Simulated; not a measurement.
# CeCuGa3, r2SCAN: a self-consistent calculation at fixed positions

Program: an electronic-structure code (development build), plane waves with its own PAW datasets. The cell is strained, with displaced atoms. It was generated, and needn't be a real material.

## Input

Lengths are in Å, energies in eV and positions fractional. Keys for the starting density, mixing and convergence are left out.

```yaml
crystal:
  lattice:
    - [0.029983, 4.176328, -0.041706]
    - [4.133335, 0.029983, 0.014194]
    - [2.064225, 2.154382, -5.088782]
  atoms:
    - { symbol: Ce, position: [0.177588, 0.190697, 0.701399] }
    - { symbol: Cu, position: [0.502227, 0.525385, 0.985726] }
    - { symbol: Ga, position: [0.851131, 0.352458, 0.250488] }
    - { symbol: Ga, position: [0.347976, 0.809303, 0.233813] }
    - { symbol: Ga, position: [0.764218, 0.763081, 0.481613] }
kpoints:
  mp_grid: { grid: [5, 5, 4], shift: [0.5, 0.5, 0.0] }
magnetization:
  spin_polarized: false
scf:
  occupations: { method: fermi_dirac }
  lower_state_search: standard
hamiltonian:
  pseudopotentials: { kind: paw }
  xc: r2scan
basis:
  ecutwfc: 500
```

## Result

- Free energy: -24592.8873 eV per cell, -4918.5775 eV per atom (its zero depends on the PAW datasets)
- Energy extrapolated to zero smearing: -24592.7872 eV per cell
- Valence electrons: 70
- k-points at the start of the run: 51
- Spin: not polarised

Electrons near each atom are the smooth valence density's integral over a sphere (radii in Å: Ce 1.40, Cu 1.40, Ga 1.40). The spheres may overlap, only waves up to 11 Å⁻¹ are summed, and the values aren't ionic charges.

| Atom | Electrons |
|---|---|
| Ce 1 | 9.35 |
| Cu 2 | 18.94 |
| Ga 3 | 12.44 |
| Ga 4 | 12.58 |
| Ga 5 | 12.57 |

Long-wave Fourier components of the smooth valence density, as its integral over the cell times exp(-iG·r), in electrons:

| h k l | d, Å | Re | Im |
|---|---|---|---|
| 0 0 1 | 5.074 | 4.54 | -14.2 |
| 1 0 1 | 3.889 | -11.8 | -8.14 |
| 0 1 0 | 3.837 | -15.2 | 8.15 |
| 1 0 0 | 3.834 | -12.2 | 4.56 |
| 0 1 1 | 3.818 | -8.99 | -1.70 |
| 1 1 1 | 2.959 | 11.7 | -12.0 |
| 1 -1 0 | 2.916 | 9.70 | 4.49 |
| 1 0 2 | 2.655 | -19.5 | 8.83 |
| 0 1 -1 | 2.627 | -19.0 | -6.30 |
| 0 1 2 | 2.609 | -14.0 | 8.38 |
| 1 0 -1 | 2.603 | -19.0 | -7.84 |
| 1 1 2 | 2.566 | -2.68 | 16.7 |
| 1 -1 1 | 2.550 | 4.71 | 21.7 |
| 1 1 0 | 2.546 | 9.83 | -18.0 |

This state isn't known to be the ground state.
